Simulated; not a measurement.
# C2S4, PBE: a self-consistent calculation at fixed positions

Program: an electronic-structure code (development build), plane waves with its own PAW datasets. The cell matches entry 1506830 of the Crystallography Open Database, at 0.998 times its volume per atom.

## Input

Lengths are in Å, energies in eV and positions fractional. Keys for the starting density, mixing and convergence are left out.

```yaml
crystal:
  lattice:
    - [2.905576, 2.605595, 0.0]
    - [2.905576, -2.605595, 0.0]
    - [0.0, 0.0, -8.040422]
  atoms:
    - { symbol: C, position: [0.0, 0.0, 0.0] }
    - { symbol: C, position: [0.5, 0.5, 0.5] }
    - { symbol: S, position: [0.2237, 0.7763, 0.8732] }
    - { symbol: S, position: [0.2763, 0.7237, 0.3732] }
    - { symbol: S, position: [0.7763, 0.2237, 0.1268] }
    - { symbol: S, position: [0.7237, 0.2763, 0.6268] }
kpoints:
  mp_grid: { grid: [5, 5, 3], shift: [0.0, 0.0, 0.5] }
magnetization:
  spin_polarized: false
scf:
  occupations: { method: fermi_dirac }
  lower_state_search: "off"
hamiltonian:
  pseudopotentials: { kind: paw }
  xc: pbe
basis:
  ecutwfc: 420
```

## Result

- Free energy: -4107.6600 eV per cell, -684.6100 eV per atom (its zero depends on the PAW datasets)
- Energy extrapolated to zero smearing: -4107.6600 eV per cell
- Valence electrons: 32
- k-points at the start of the run: 18
- Spin: not polarised

Electrons near each atom are the smooth valence density's integral over a sphere (radii in Å: C 1.06, S 1.32). The spheres may overlap, only waves up to 11 Å⁻¹ are summed, and the values aren't ionic charges.

| Atom | Electrons |
|---|---|
| C 1 | 4.35 |
| C 2 | 4.35 |
| S 3 | 5.72 |
| S 4 | 5.72 |
| S 5 | 5.72 |
| S 6 | 5.72 |

Long-wave Fourier components of the smooth valence density, as its integral over the cell times exp(-iG·r), in electrons:

| h k l | d, Å | Re | Im |
|---|---|---|---|
| 0 0 2 | 4.020 | 5.55 | 0.00 |
| 0 1 1 | 3.494 | 6.71 | 0.00 |
| 0 1 -1 | 3.494 | 6.71 | 0.00 |
| 1 0 1 | 3.494 | 6.71 | 0.00 |
| 1 0 -1 | 3.494 | 6.71 | 0.00 |
| 1 1 0 | 2.906 | 13.9 | 0.00 |
| 0 1 2 | 2.792 | -8.90 | 0.00 |
| 0 1 -2 | 2.792 | 8.90 | 0.00 |
| 1 0 2 | 2.792 | 8.90 | 0.00 |
| 1 0 -2 | 2.792 | -8.90 | 0.00 |
| 1 -1 0 | 2.606 | -3.56 | 0.00 |
| 1 -1 1 | 2.479 | 1.93 | 0.00 |
| 1 -1 -1 | 2.479 | -1.93 | 0.00 |
| 1 1 2 | 2.355 | 3.34 | 0.00 |

This state isn't known to be the ground state.
